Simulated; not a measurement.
# O4IPrBi2, PBE: a self-consistent calculation at fixed positions

Program: an electronic-structure code (development build), plane waves with its own PAW datasets. The cell matches entry 1526535 of the Crystallography Open Database, at 1.019 times its volume per atom.

## Input

Lengths are in Å, energies in eV and positions fractional. Keys for the starting density, mixing and convergence are left out.

```yaml
crystal:
  lattice:
    - [3.993712, 0.0, 0.0]
    - [0.0, 3.993712, 0.0]
    - [0.0, 0.0, 9.67889]
  atoms:
    - { symbol: O, position: [0.5, 0.0, 0.85] }
    - { symbol: O, position: [0.0, 0.5, 0.85] }
    - { symbol: O, position: [0.5, 0.0, 0.15] }
    - { symbol: O, position: [0.0, 0.5, 0.15] }
    - { symbol: I, position: [0.0, 0.0, 0.5] }
    - { symbol: Pr, position: [0.0, 0.0, 0.0] }
    - { symbol: Bi, position: [0.5, 0.5, 0.7365] }
    - { symbol: Bi, position: [0.5, 0.5, 0.2635] }
kpoints:
  mp_grid: { grid: [5, 5, 2], shift: [0.0, 0.0, 0.5] }
magnetization:
  spin_polarized: false
scf:
  occupations: { method: fermi_dirac }
  lower_state_search: "off"
hamiltonian:
  pseudopotentials: { kind: paw }
  xc: pbe
basis:
  ecutwfc: 420
```

## Result

- Free energy: -41514.6870 eV per cell, -5189.3359 eV per atom (its zero depends on the PAW datasets)
- Energy extrapolated to zero smearing: -41514.4374 eV per cell
- Valence electrons: 84
- k-points at the start of the run: 6
- Spin: not polarised

Electrons near each atom are the smooth valence density's integral over a sphere (radii in Å: O 0.95, I 1.40, Pr 1.40, Bi 1.40). The spheres may overlap, only waves up to 11 Å⁻¹ are summed, and the values aren't ionic charges.

| Atom | Electrons |
|---|---|
| O 1 | 5.65 |
| O 2 | 5.65 |
| O 3 | 5.65 |
| O 4 | 5.65 |
| I 5 | 15.12 |
| Pr 6 | 10.40 |
| Bi 7 | 12.67 |
| Bi 8 | 12.67 |

Long-wave Fourier components of the smooth valence density, as its integral over the cell times exp(-iG·r), in electrons:

| h k l | d, Å | Re | Im |
|---|---|---|---|
| 0 0 1 | 9.679 | 7.16 | 0.00 |
| 0 0 2 | 4.839 | -6.14 | 0.00 |
| 0 1 0 | 3.994 | 0.34 | 0.00 |
| 1 0 0 | 3.994 | 0.34 | 0.00 |
| 0 1 1 | 3.692 | -2.92 | 0.00 |
| 0 1 -1 | 3.692 | -2.92 | 0.00 |
| 1 0 1 | 3.692 | -2.92 | 0.00 |
| 1 0 -1 | 3.692 | -2.92 | 0.00 |
| 0 0 3 | 3.226 | -18.3 | 0.00 |
| 0 1 2 | 3.080 | 32.1 | 0.00 |
| 0 1 -2 | 3.080 | 32.1 | 0.00 |
| 1 0 2 | 3.080 | 32.1 | 0.00 |
| 1 0 -2 | 3.080 | 32.1 | 0.00 |
| 1 1 0 | 2.824 | 12.0 | 0.00 |

This state isn't known to be the ground state.
